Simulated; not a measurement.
# PdRb2Br6, PBE: a self-consistent calculation at fixed positions

Program: an electronic-structure code (development build), plane waves with its own PAW datasets. The cell is a known structure type with other elements put in, then strained and with its atoms displaced. It was generated, and needn't be a real material.

## Input

Lengths are in Å, energies in eV and positions fractional. Keys for the starting density, mixing and convergence are left out.

```yaml
crystal:
  lattice:
    - [-4.29521, 4.222448, 4.386618]
    - [4.167984, -4.281376, 4.320192]
    - [4.461324, 4.447491, -4.443934]
  atoms:
    - { symbol: Pd, position: [0.960831, 0.982126, 0.996896] }
    - { symbol: Rb, position: [0.762885, 0.274842, 0.486801] }
    - { symbol: Rb, position: [0.299807, 0.713971, 0.467282] }
    - { symbol: Br, position: [0.78001, 0.801369, 0.571533] }
    - { symbol: Br, position: [0.795771, 0.208185, 0.975022] }
    - { symbol: Br, position: [0.251271, 0.214009, 0.42366] }
    - { symbol: Br, position: [0.193539, 0.777053, 0.029994] }
    - { symbol: Br, position: [0.632419, 0.633269, 0.990545] }
    - { symbol: Br, position: [0.447563, 0.351506, 0.99121] }
kpoints:
  mp_grid: { grid: [3, 3, 3], shift: [0.0, 0.0, 0.5] }
magnetization:
  spin_polarized: false
scf:
  occupations: { method: fermi_dirac }
  lower_state_search: "off"
hamiltonian:
  pseudopotentials: { kind: paw }
  xc: pbe
basis:
  ecutwfc: 420
```

## Result

- Free energy: -30213.3719 eV per cell, -3357.0413 eV per atom (its zero depends on the PAW datasets)
- Energy extrapolated to zero smearing: -30213.3655 eV per cell
- Valence electrons: 78
- k-points at the start of the run: 14
- Spin: not polarised

Electrons near each atom are the smooth valence density's integral over a sphere (radii in Å: Pd 1.40, Rb 1.40, Br 1.40). The spheres may overlap, only waves up to 11 Å⁻¹ are summed, and the values aren't ionic charges.

| Atom | Electrons |
|---|---|
| Pd 1 | 17.10 |
| Rb 2 | 7.43 |
| Rb 3 | 7.45 |
| Br 4 | 6.03 |
| Br 5 | 6.13 |
| Br 6 | 6.01 |
| Br 7 | 6.04 |
| Br 8 | 6.27 |
| Br 9 | 6.26 |

Long-wave Fourier components of the smooth valence density, as its integral over the cell times exp(-iG·r), in electrons:

| h k l | d, Å | Re | Im |
|---|---|---|---|
| 0 0 1 | 6.231 | 14.3 | -1.43 |
| 1 0 -1 | 6.215 | 18.7 | 5.38 |
| 0 1 -1 | 6.179 | 13.3 | 1.28 |
| 1 0 0 | 6.102 | 9.46 | 6.48 |
| 0 1 0 | 6.040 | 11.6 | 1.37 |
| 1 -1 0 | 5.998 | 14.3 | 1.67 |
| 1 1 -1 | 4.352 | 21.0 | 7.53 |
| 1 -1 1 | 4.332 | 16.1 | -0.28 |
| 1 -1 -1 | 4.311 | 17.9 | -4.92 |
| 1 1 -2 | 3.619 | 22.8 | 1.32 |
| 1 0 -2 | 3.617 | 3.89 | 7.09 |
| 0 1 -2 | 3.616 | 2.09 | 1.81 |
| 1 0 1 | 3.551 | 4.34 | 4.93 |
| 2 0 -1 | 3.541 | 24.1 | -2.46 |

This state isn't known to be the ground state.
